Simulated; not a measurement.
# O2RhNb, revPBE0: a self-consistent calculation at fixed positions

Program: an electronic-structure code (development build), plane waves with its own PAW datasets. The cell is a known structure type with other elements put in, at an estimated volume. It was generated, and needn't be a real material.

## Input

Lengths are in Å, energies in eV and positions fractional. Keys for the starting density, mixing and convergence are left out.

```yaml
crystal:
  lattice:
    - [1.480222, 2.563814, 0.0]
    - [-1.480222, 2.563814, 0.0]
    - [0.0, -1.709209, 4.926361]
  atoms:
    - { symbol: O, position: [0.2268, 0.2268, 0.6804] }
    - { symbol: O, position: [0.7732, 0.7732, 0.3196] }
    - { symbol: Rh, position: [0.0, 0.0, 0.0], spin: 1.0 }
    - { symbol: Nb, position: [0.5, 0.5, 0.5], spin: -1.0 }
kpoints:
  mp_grid: { grid: [7, 7, 4], shift: [0, 0, 0] }
magnetization:
  spin_polarized: true
scf:
  occupations: { method: fermi_dirac }
hamiltonian:
  pseudopotentials: { kind: paw }
  xc: revpbe0
basis:
  ecutwfc: 420
```

## Result

- Free energy: -12097.8887 eV per cell, -3024.4722 eV per atom (its zero depends on the PAW datasets)
- Energy extrapolated to zero smearing: -12097.8840 eV per cell
- Valence electrons: 42
- k-points at the start of the run: 60
- Spin: collinear
- Total spin moment of the cell: about 0.1 μB

Electrons near each atom are the smooth valence density's integral over a sphere (radii in Å: O 0.95, Rh 1.40, Nb 1.40). The spheres may overlap, only waves up to 11 Å⁻¹ are summed, and the values aren't ionic charges. The spin moments are the program's own, from other spheres that don't overlap.

| Atom | Electrons | Spin moment, μB |
|---|---|---|
| O 1 | 6.07 | -0.01 |
| O 2 | 6.07 | -0.01 |
| Rh 3 | 16.40 | 0.84 |
| Nb 4 | 13.05 | -0.39 |

Long-wave Fourier components of the smooth valence density, as its integral over the cell times exp(-iG·r), in electrons:

| h k l | d, Å | Re | Im |
|---|---|---|---|
| 0 0 1 | 4.926 | -0.17 | 0.00 |
| 1 1 -1 | 2.526 | 4.83 | 0.00 |
| 0 1 0 | 2.526 | 4.84 | 0.00 |
| 1 0 0 | 2.526 | 4.96 | 0.00 |
| 0 0 2 | 2.463 | 9.44 | 0.00 |
| 0 1 -1 | 2.422 | 6.69 | 0.00 |
| 1 1 0 | 2.422 | 6.69 | 0.00 |
| 1 0 -1 | 2.422 | 6.71 | 0.00 |
| 1 1 -2 | 2.106 | 16.9 | 0.00 |
| 0 1 1 | 2.106 | 16.9 | 0.00 |
| 1 0 1 | 2.106 | 17.1 | 0.00 |
| 0 1 -2 | 1.937 | 7.00 | 0.00 |
| 1 1 1 | 1.937 | 7.00 | 0.00 |
| 1 0 -2 | 1.937 | 6.84 | 0.00 |

This state isn't known to be the ground state.
